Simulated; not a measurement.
# ZnS, a composed functional: a self-consistent calculation at fixed positions

Program: an electronic-structure code (development build), plane waves with its own PAW datasets. The cell is a known structure type with other elements put in, at an estimated volume. It was generated, and needn't be a real material.

## Input

Lengths are in Å, energies in eV and positions fractional. Keys for the starting density, mixing and convergence are left out.

```yaml
crystal:
  lattice:
    - [0.0, 2.674046, 2.674046]
    - [2.674046, 0.0, 2.674046]
    - [2.674046, 2.674046, 0.0]
  atoms:
    - { symbol: Zn, position: [0.0, 0.0, 0.0] }
    - { symbol: S, position: [0.25, 0.25, 0.25] }
kpoints:
  mp_grid: { grid: [6, 6, 6], shift: [0.0, 0.0, 0.0] }
magnetization:
  spin_polarized: false
scf:
  occupations: { method: fermi_dirac, width: 0.0271 }
  lower_state_search: "off"
hamiltonian:
  pseudopotentials: { kind: paw }
  xc: { exchange: b88, correlation: vwn5 }
basis:
  ecutwfc: 420
```

## Result

- Free energy: -4285.9081 eV per cell, -2142.9541 eV per atom (its zero depends on the PAW datasets)
- Energy extrapolated to zero smearing: -4285.9081 eV per cell
- Valence electrons: 18
- k-points at the start of the run: 16
- Spin: not polarised

Electrons near each atom are the smooth valence density's integral over a sphere (radii in Å: Zn 1.40, S 1.32). The spheres may overlap, only waves up to 11 Å⁻¹ are summed, and the values aren't ionic charges.

| Atom | Electrons |
|---|---|
| Zn 1 | 11.55 |
| S 2 | 5.53 |

Long-wave Fourier components of the smooth valence density, as its integral over the cell times exp(-iG·r), in electrons:

| h k l | d, Å | Re | Im |
|---|---|---|---|
| 0 0 1 | 3.088 | 8.56 | -2.85 |
| 0 1 0 | 3.088 | 8.56 | -2.85 |
| 1 0 0 | 3.088 | 8.56 | -2.85 |
| 1 1 1 | 3.088 | 8.56 | 2.85 |
| 0 1 1 | 2.674 | 5.75 | 0.00 |
| 1 0 1 | 2.674 | 5.75 | 0.00 |
| 1 1 0 | 2.674 | 5.75 | 0.00 |
| 0 1 -1 | 1.891 | 6.73 | 0.00 |
| 1 0 -1 | 1.891 | 6.73 | 0.00 |
| 1 1 2 | 1.891 | 6.73 | 0.00 |
| 1 2 1 | 1.891 | 6.73 | 0.00 |
| 1 -1 0 | 1.891 | 6.73 | 0.00 |
| 2 1 1 | 1.891 | 6.73 | 0.00 |
| 0 1 2 | 1.613 | 5.23 | 0.10 |

This state isn't known to be the ground state.
